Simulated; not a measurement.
# Sc5Zn4Si6, r2SCAN: a self-consistent calculation at fixed positions

Program: an electronic-structure code (development build), plane waves with its own PAW datasets. The cell is a known structure type with other elements put in, then strained and with its atoms displaced. It was generated, and needn't be a real material.

## Input

Lengths are in Å, energies in eV and positions fractional. Keys for the starting density, mixing and convergence are left out.

```yaml
crystal:
  lattice:
    - [-2.014403, 4.748479, 6.426095]
    - [3.870488, -0.083106, 0.0119]
    - [1.816709, 4.733513, -6.47508]
  atoms:
    - { symbol: Sc, position: [0.006456, 0.96637, 0.999109] }
    - { symbol: Sc, position: [0.26489, 0.275715, 0.732227] }
    - { symbol: Sc, position: [0.736529, 0.728438, 0.272392] }
    - { symbol: Sc, position: [0.67705, 0.519715, 0.663913] }
    - { symbol: Sc, position: [0.330511, 0.532426, 0.312514] }
    - { symbol: Zn, position: [0.426314, 0.16868, 0.101983] }
    - { symbol: Zn, position: [0.90302, 0.157405, 0.575087] }
    - { symbol: Zn, position: [0.563159, 0.840663, 0.900737] }
    - { symbol: Zn, position: [0.096426, 0.876753, 0.43055] }
    - { symbol: Si, position: [0.715888, 0.34526, 0.017166] }
    - { symbol: Si, position: [0.977103, 0.377976, 0.256368] }
    - { symbol: Si, position: [0.264174, 0.651238, 0.964716] }
    - { symbol: Si, position: [0.020093, 0.672282, 0.726802] }
    - { symbol: Si, position: [0.413743, 0.893786, 0.5891] }
    - { symbol: Si, position: [0.603644, 0.053176, 0.421501] }
kpoints:
  mp_grid: { grid: [3, 5, 3], shift: [0.5, 0.5, 0.0] }
magnetization:
  spin_polarized: false
scf:
  occupations: { method: fermi_dirac }
  lower_state_search: "off"
hamiltonian:
  pseudopotentials: { kind: paw }
  xc: r2scan
basis:
  ecutwfc: 500
```

## Result

- Free energy: -27846.6062 eV per cell, -1856.4404 eV per atom (its zero depends on the PAW datasets)
- Energy extrapolated to zero smearing: -27846.4871 eV per cell
- Valence electrons: 127
- k-points at the start of the run: 23
- Spin: not polarised

Electrons near each atom are the smooth valence density's integral over a sphere (radii in Å: Sc 1.40, Zn 1.40, Si 1.40). The spheres may overlap, only waves up to 11 Å⁻¹ are summed, and the values aren't ionic charges.

| Atom | Electrons |
|---|---|
| Sc 1 | 9.49 |
| Sc 2 | 9.81 |
| Sc 3 | 9.78 |
| Sc 4 | 9.76 |
| Sc 5 | 9.68 |
| Zn 6 | 11.66 |
| Zn 7 | 11.81 |
| Zn 8 | 11.73 |
| Zn 9 | 11.63 |
| Si 10 | 3.71 |
| Si 11 | 3.63 |
| Si 12 | 3.78 |
| Si 13 | 3.83 |
| Si 14 | 3.70 |
| Si 15 | 3.82 |

Long-wave Fourier components of the smooth valence density, as its integral over the cell times exp(-iG·r), in electrons:

| h k l | d, Å | Re | Im |
|---|---|---|---|
| 0 0 1 | 7.677 | -3.41 | 0.17 |
| 1 0 0 | 7.602 | -2.98 | -0.53 |
| 1 0 -1 | 6.456 | -12.1 | -3.18 |
| 1 0 1 | 4.738 | -19.4 | -1.74 |
| 1 0 -2 | 3.934 | 4.37 | 1.50 |
| 2 0 -1 | 3.904 | 4.05 | 0.17 |
| 0 0 2 | 3.838 | 2.91 | -1.48 |
| 2 0 0 | 3.801 | 4.22 | 0.18 |
| 0 1 0 | 3.711 | 10.7 | 3.39 |
| 1 -1 -1 | 3.699 | 5.74 | -2.22 |
| 1 -1 0 | 3.635 | 19.2 | -0.60 |
| 0 1 1 | 3.529 | 14.5 | 0.76 |
| 2 0 -2 | 3.228 | 7.26 | -3.88 |
| 0 1 -1 | 3.180 | -1.03 | 0.47 |

This state isn't known to be the ground state.
